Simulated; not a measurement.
# C4O4, PBE: a self-consistent calculation at fixed positions

Program: an electronic-structure code (development build), plane waves with its own PAW datasets. The cell is strained, with displaced atoms. It was generated, and needn't be a real material.

## Input

Lengths are in Å, energies in eV and positions fractional. Keys for the starting density, mixing and convergence are left out.

```yaml
crystal:
  lattice:
    - [5.69365065, 0.00066172, 0.00738695]
    - [0.00066172, 5.69334187, -0.00884874]
    - [0.00738695, -0.00884874, 5.69160968]
  atoms:
    - { symbol: C, position: [0.96673253, 0.94655154, 0.96044674] }
    - { symbol: C, position: [0.54793414, 0.0568484, 0.43260886] }
    - { symbol: C, position: [0.47035695, 0.5453582, 0.02332444] }
    - { symbol: C, position: [0.04471243, 0.46068018, 0.5347989] }
    - { symbol: O, position: [0.07195716, 0.05759421, 0.07523809] }
    - { symbol: O, position: [0.44585344, 0.93387394, 0.56583739] }
    - { symbol: O, position: [0.57819004, 0.43790632, 0.93709929] }
    - { symbol: O, position: [0.92407454, 0.54311267, 0.42304551] }
kpoints:
  mp_grid: { grid: [3, 3, 3], shift: [0.0, 0.0, 0.5] }
magnetization:
  spin_polarized: false
scf:
  occupations: { method: fermi_dirac }
  lower_state_search: "off"
hamiltonian:
  pseudopotentials: { kind: paw }
  xc: pbe
basis:
  ecutwfc: 420
```

## Result

- Free energy: -3264.1252 eV per cell, -408.0156 eV per atom (its zero depends on the PAW datasets)
- Energy extrapolated to zero smearing: -3264.1252 eV per cell
- Valence electrons: 40
- k-points at the start of the run: 14
- Spin: not polarised

Electrons near each atom are the smooth valence density's integral over a sphere (radii in Å: C 1.06, O 0.95). The spheres may overlap, only waves up to 11 Å⁻¹ are summed, and the values aren't ionic charges.

| Atom | Electrons |
|---|---|
| C 1 | 4.99 |
| C 2 | 4.44 |
| C 3 | 5.58 |
| C 4 | 5.23 |
| O 5 | 6.08 |
| O 6 | 5.88 |
| O 7 | 6.29 |
| O 8 | 6.17 |

Long-wave Fourier components of the smooth valence density, as its integral over the cell times exp(-iG·r), in electrons:

| h k l | d, Å | Re | Im |
|---|---|---|---|
| 1 0 0 | 5.694 | -0.21 | 0.95 |
| 0 1 0 | 5.693 | -0.44 | -0.24 |
| 0 0 1 | 5.692 | 0.37 | -1.01 |
| 0 1 -1 | 4.031 | 0.81 | -2.53 |
| 1 0 1 | 4.030 | 0.13 | -4.96 |
| 1 1 0 | 4.026 | 0.09 | -5.47 |
| 1 -1 0 | 4.025 | -0.40 | -4.94 |
| 1 0 -1 | 4.020 | -0.16 | 4.56 |
| 0 1 1 | 4.019 | -0.49 | -3.39 |
| 1 -1 1 | 3.293 | 21.8 | -1.74 |
| 1 1 -1 | 3.288 | 22.6 | -1.38 |
| 1 1 1 | 3.287 | 22.0 | 1.19 |
| 1 -1 -1 | 3.280 | 22.8 | -1.10 |
| 2 0 0 | 2.847 | 17.6 | -1.37 |

This state isn't known to be the ground state.
